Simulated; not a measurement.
# BSCH4, a composed functional: a self-consistent calculation at fixed positions

Program: an electronic-structure code (development build), plane waves with its own PAW datasets. The system is an isolated atom, molecule or cluster in a periodic box.

## Input

Lengths are in Å, energies in eV and positions fractional. Keys for the starting density, mixing and convergence are left out.

```yaml
crystal:
  lattice:
    - [11.808658, 0.0, 0.0]
    - [0.0, 9.253777, 0.0]
    - [0.0, 0.0, 9.765401]
  atoms:
    - { symbol: B, position: [0.643800899, 0.525777644, 0.545927435], spin: 1.0 }
    - { symbol: S, position: [0.499124239, 0.560875196, 0.61988838] }
    - { symbol: C, position: [0.422492601, 0.526023153, 0.465858837] }
    - { symbol: H, position: [0.656431009, 0.50589815, 0.432588028] }
    - { symbol: H, position: [0.469115777, 0.553461593, 0.38011162] }
    - { symbol: H, position: [0.397670572, 0.412911801, 0.457211533] }
    - { symbol: H, position: [0.343568991, 0.587088199, 0.464943623] }
kpoints:
  mp_grid: { grid: [1, 1, 1], shift: [0.0, 0.0, 0.0] }
magnetization:
  spin_polarized: true
scf:
  occupations: { method: fermi_dirac }
hamiltonian:
  pseudopotentials: { kind: paw }
  xc: { exchange: r2scan, correlation: pbe }
basis:
  ecutwfc: 500
```

## Result

- Free energy: -1376.6912 eV per cell, -196.6702 eV per atom (its zero depends on the PAW datasets)
- Energy extrapolated to zero smearing: -1376.6912 eV per cell
- Valence electrons: 17
- k-points at the start of the run: 1
- Spin: collinear
- Total spin moment of the cell: about 1.0 μB

Electrons near each atom are the smooth valence density's integral over a sphere (radii in Å: B 1.15, S 1.32, C 1.06, H 0.66). The spheres may overlap, only waves up to 11 Å⁻¹ are summed, and the values aren't ionic charges. The spin moments are the program's own, from other spheres that don't overlap.

| Atom | Electrons | Spin moment, μB |
|---|---|---|
| B 1 | 2.78 | 0.10 |
| S 2 | 5.64 | -0.01 |
| C 3 | 4.62 | 0.01 |
| H 4 | 0.84 | 0.01 |
| H 5 | 0.96 | 0.00 |
| H 6 | 0.88 | 0.00 |
| H 7 | 0.88 | 0.00 |

Long-wave Fourier components of the smooth valence density, as its integral over the cell times exp(-iG·r), in electrons:

| h k l | d, Å | Re | Im |
|---|---|---|---|
| 1 0 0 | 11.809 | -13.7 | -0.30 |
| 0 0 1 | 9.765 | -13.8 | 2.41 |
| 0 1 0 | 9.254 | -15.0 | 3.47 |
| 1 0 1 | 7.526 | 9.80 | -1.93 |
| 1 0 -1 | 7.526 | 11.9 | 2.70 |
| 1 1 0 | 7.284 | 12.1 | -2.78 |
| 1 -1 0 | 7.284 | 11.9 | 3.12 |
| 0 1 1 | 6.717 | 11.1 | -4.53 |
| 0 1 -1 | 6.717 | 13.3 | -0.70 |
| 2 0 0 | 5.904 | 6.66 | 1.80 |
| 1 1 1 | 5.838 | -7.72 | 3.58 |
| 1 1 -1 | 5.838 | -11.7 | 0.25 |
| 1 -1 1 | 5.838 | -9.64 | -0.39 |
| 1 -1 -1 | 5.838 | -9.42 | -4.46 |

This state isn't known to be the ground state.
